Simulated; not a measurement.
# Ba3Cd2Sb4, PBEsol with spin-orbit coupling: a self-consistent calculation at fixed positions

Program: an electronic-structure code (development build), plane waves with its own PAW datasets. The cell is strained, with displaced atoms. It was generated, and needn't be a real material.

## Input

Lengths are in Å, energies in eV and positions fractional. Keys for the starting density, mixing and convergence are left out.

```yaml
crystal:
  lattice:
    - [-0.126494, 4.764056, 0.039489]
    - [9.208786, -2.613773, 0.109005]
    - [2.876517, -0.133201, -7.281091]
  atoms:
    - { symbol: Ba, position: [0.150005, 0.274721, 0.417457] }
    - { symbol: Ba, position: [0.872877, 0.728135, 0.580951] }
    - { symbol: Ba, position: [0.007298, 0.006237, 0.99043] }
    - { symbol: Cd, position: [0.332395, 0.653792, 0.000296] }
    - { symbol: Cd, position: [0.656947, 0.330935, 0.028402] }
    - { symbol: Sb, position: [0.215855, 0.415358, 0.809168] }
    - { symbol: Sb, position: [0.808018, 0.57884, 0.190689] }
    - { symbol: Sb, position: [0.510887, 0.999028, 0.686804] }
    - { symbol: Sb, position: [0.50441, 0.994414, 0.309823] }
kpoints:
  mp_grid: { grid: [4, 2, 3], shift: [0.5, 0.5, 0.0] }
magnetization:
  noncollinear: true
  spin_orbit: true
scf:
  occupations: { method: fermi_dirac }
hamiltonian:
  pseudopotentials: { kind: paw_fr }
  xc: pbesol
basis:
  ecutwfc: 420
```

## Result

- Free energy: -59623.8577 eV per cell, -6624.8731 eV per atom (its zero depends on the PAW datasets)
- Energy extrapolated to zero smearing: -59623.8206 eV per cell
- Valence electrons: 130
- k-points at the start of the run: 12
- Spin: spinor wavefunctions, with every site's spin moment under 0.01 μB

Electrons near each atom are the smooth valence density's integral over a sphere (radii in Å: Ba 1.40, Cd 1.40, Sb 1.40). The spheres may overlap, only waves up to 11 Å⁻¹ are summed, and the values aren't ionic charges.

| Atom | Electrons |
|---|---|
| Ba 1 | 7.34 |
| Ba 2 | 7.34 |
| Ba 3 | 7.39 |
| Cd 4 | 18.75 |
| Cd 5 | 18.73 |
| Sb 6 | 13.15 |
| Sb 7 | 13.19 |
| Sb 8 | 13.14 |
| Sb 9 | 13.13 |

Long-wave Fourier components of the smooth valence density, as its integral over the cell times exp(-iG·r), in electrons:

| h k l | d, Å | Re | Im |
|---|---|---|---|
| 0 1 0 | 8.547 | -10.3 | -1.15 |
| 0 0 1 | 7.320 | 30.4 | -2.98 |
| 0 1 1 | 6.892 | -25.8 | 0.86 |
| 0 1 -1 | 4.786 | -29.2 | -3.24 |
| 1 -1 0 | 4.635 | -19.1 | 0.80 |
| 1 0 0 | 4.535 | -20.3 | -0.78 |
| 0 2 1 | 4.436 | -17.0 | -1.26 |
| 0 2 0 | 4.274 | 15.0 | -0.24 |
| 1 -1 -1 | 4.132 | 14.1 | -3.28 |
| 1 0 1 | 3.996 | 11.0 | -0.42 |
| 0 1 2 | 3.900 | -2.74 | 2.89 |
| 1 -2 0 | 3.731 | -7.58 | 2.11 |
| 1 -1 1 | 3.731 | -22.6 | 3.20 |
| 1 0 -1 | 3.728 | -23.3 | -1.84 |

This state isn't known to be the ground state.
